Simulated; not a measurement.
# NiSn, r2SCAN: a self-consistent calculation at fixed positions

Program: an electronic-structure code (development build), plane waves with its own PAW datasets. The cell is a crystal's, with a point defect. It was generated, and needn't be a real material.

## Input

Lengths are in Å, energies in eV and positions fractional. Keys for the starting density, mixing and convergence are left out.

```yaml
crystal:
  lattice:
    - [0.007768, 3.014153, 3.007217]
    - [2.998166, 0.026924, 2.988061]
    - [3.023812, 3.020643, 0.001278]
  atoms:
    - { symbol: Ni, position: [0.423316, 0.459202, 0.643473] }
    - { symbol: Sn, position: [0.244807, 0.201925, 0.315997] }
kpoints:
  mp_grid: { grid: [5, 5, 5], shift: [0.0, 0.0, 0.0] }
magnetization:
  spin_polarized: false
scf:
  occupations: { method: fermi_dirac, width: 0.0893 }
  lower_state_search: "off"
hamiltonian:
  pseudopotentials: { kind: paw }
  xc: r2scan
basis:
  ecutwfc: 500
```

## Result

- Free energy: -11882.5650 eV per cell, -5941.2825 eV per atom (its zero depends on the PAW datasets)
- Energy extrapolated to zero smearing: -11882.5460 eV per cell
- Valence electrons: 32
- k-points at the start of the run: 63
- Spin: not polarised

Electrons near each atom are the smooth valence density's integral over a sphere (radii in Å: Ni 1.38, Sn 1.40). The spheres may overlap, only waves up to 11 Å⁻¹ are summed, and the values aren't ionic charges.

| Atom | Electrons |
|---|---|
| Ni 1 | 17.53 |
| Sn 2 | 12.23 |

Long-wave Fourier components of the smooth valence density, as the integral over the cell of the density times exp(-iG·r), in electrons:

| h k l | d, Å | Re | Im |
|---|---|---|---|
| 1 1 1 | 3.481 | -13.6 | 11.4 |
| 0 0 1 | 3.479 | -12.6 | 3.11 |
| 1 0 0 | 3.469 | -12.6 | -15.8 |
| 0 1 0 | 3.440 | -11.3 | -12.3 |
| 0 1 1 | 3.007 | 2.80 | -7.31 |
| 1 0 1 | 3.004 | 4.90 | -2.54 |
| 1 1 0 | 2.997 | 2.40 | 6.51 |
| 1 1 2 | 2.137 | 10.4 | -12.4 |
| 1 0 -1 | 2.129 | 7.18 | 13.3 |
| 2 1 1 | 2.129 | 16.2 | 3.19 |
| 1 2 1 | 2.116 | 16.5 | 2.26 |
| 0 1 -1 | 2.114 | 8.62 | 13.7 |
| 1 -1 0 | 2.113 | 16.2 | 0.95 |
| 0 1 2 | 1.820 | 2.06 | 13.6 |

This state isn't known to be the ground state. Spin polarisation was switched off, and a magnetic state may lie much lower.
